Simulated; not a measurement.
# CoNiS2, HSE06: a self-consistent calculation at fixed positions

Program: an electronic-structure code (development build), plane waves with its own PAW datasets. The cell is a known structure type with other elements put in, at an estimated volume. It was generated, and needn't be a real material.

## Input

Lengths are in Å, energies in eV and positions fractional. Keys for the starting density, mixing and convergence are left out.

```yaml
crystal:
  lattice:
    - [1.72838183, 2.99364114, 0.0]
    - [-1.72838183, 2.99364114, 0.0]
    - [0.0, -1.99576076, 6.17667386]
  atoms:
    - { symbol: Co, position: [0.1475, 0.1475, 0.4425], spin: 3.0 }
    - { symbol: Ni, position: [0.0, 0.0, 0.0], spin: 2.0 }
    - { symbol: S, position: [0.2661, 0.2661, 0.7983] }
    - { symbol: S, position: [0.7417, 0.7417, 0.2251] }
kpoints:
  mp_grid: { grid: [6, 6, 3], shift: [0, 0, 0] }
magnetization:
  spin_polarized: true
scf:
  occupations: { method: fermi_dirac }
hamiltonian:
  pseudopotentials: { kind: paw }
  xc: hse06
basis:
  ecutwfc: 420
```

## Result

- Free energy: -12769.5549 eV per cell, -3192.3887 eV per atom (its zero depends on the PAW datasets)
- Energy extrapolated to zero smearing: -12769.5540 eV per cell
- Valence electrons: 47
- k-points at the start of the run: 34
- Spin: collinear
- Total spin moment of the cell: about 1.0 μB

Electrons near each atom are the smooth valence density's integral over a sphere (radii in Å: Co 1.39, Ni 1.38, S 1.32). The spheres may overlap, only waves up to 11 Å⁻¹ are summed, and the values aren't ionic charges. The spin moments are the program's own, from other spheres that don't overlap.

| Atom | Electrons | Spin moment, μB |
|---|---|---|
| Co 1 | 16.37 | 2.41 |
| Ni 2 | 17.59 | -1.42 |
| S 3 | 5.54 | -0.12 |
| S 4 | 5.58 | 0.03 |

Long-wave Fourier components of the smooth valence density, as its integral over the cell times exp(-iG·r), in electrons:

| h k l | d, Å | Re | Im |
|---|---|---|---|
| 0 0 1 | 6.177 | 4.35 | -5.58 |
| 0 0 2 | 3.088 | 18.1 | 9.16 |
| 0 1 0 | 2.955 | 20.5 | -9.88 |
| 1 0 0 | 2.955 | 20.5 | -9.88 |
| 1 1 -1 | 2.955 | 20.5 | 9.88 |
| 0 1 -1 | 2.849 | 5.01 | 11.4 |
| 1 0 -1 | 2.849 | 5.01 | 11.4 |
| 1 1 0 | 2.849 | 5.01 | -11.4 |
| 0 1 1 | 2.514 | 6.15 | 5.72 |
| 1 0 1 | 2.514 | 6.15 | 5.72 |
| 1 1 -2 | 2.514 | 6.15 | -5.72 |
| 0 1 -2 | 2.329 | 9.85 | -10.9 |
| 1 0 -2 | 2.329 | 9.85 | -10.9 |
| 1 1 1 | 2.329 | 9.85 | 10.9 |

This state isn't known to be the ground state. A hybrid can settle in a wrong state on a partly filled d or f shell, so these values are doubtful.
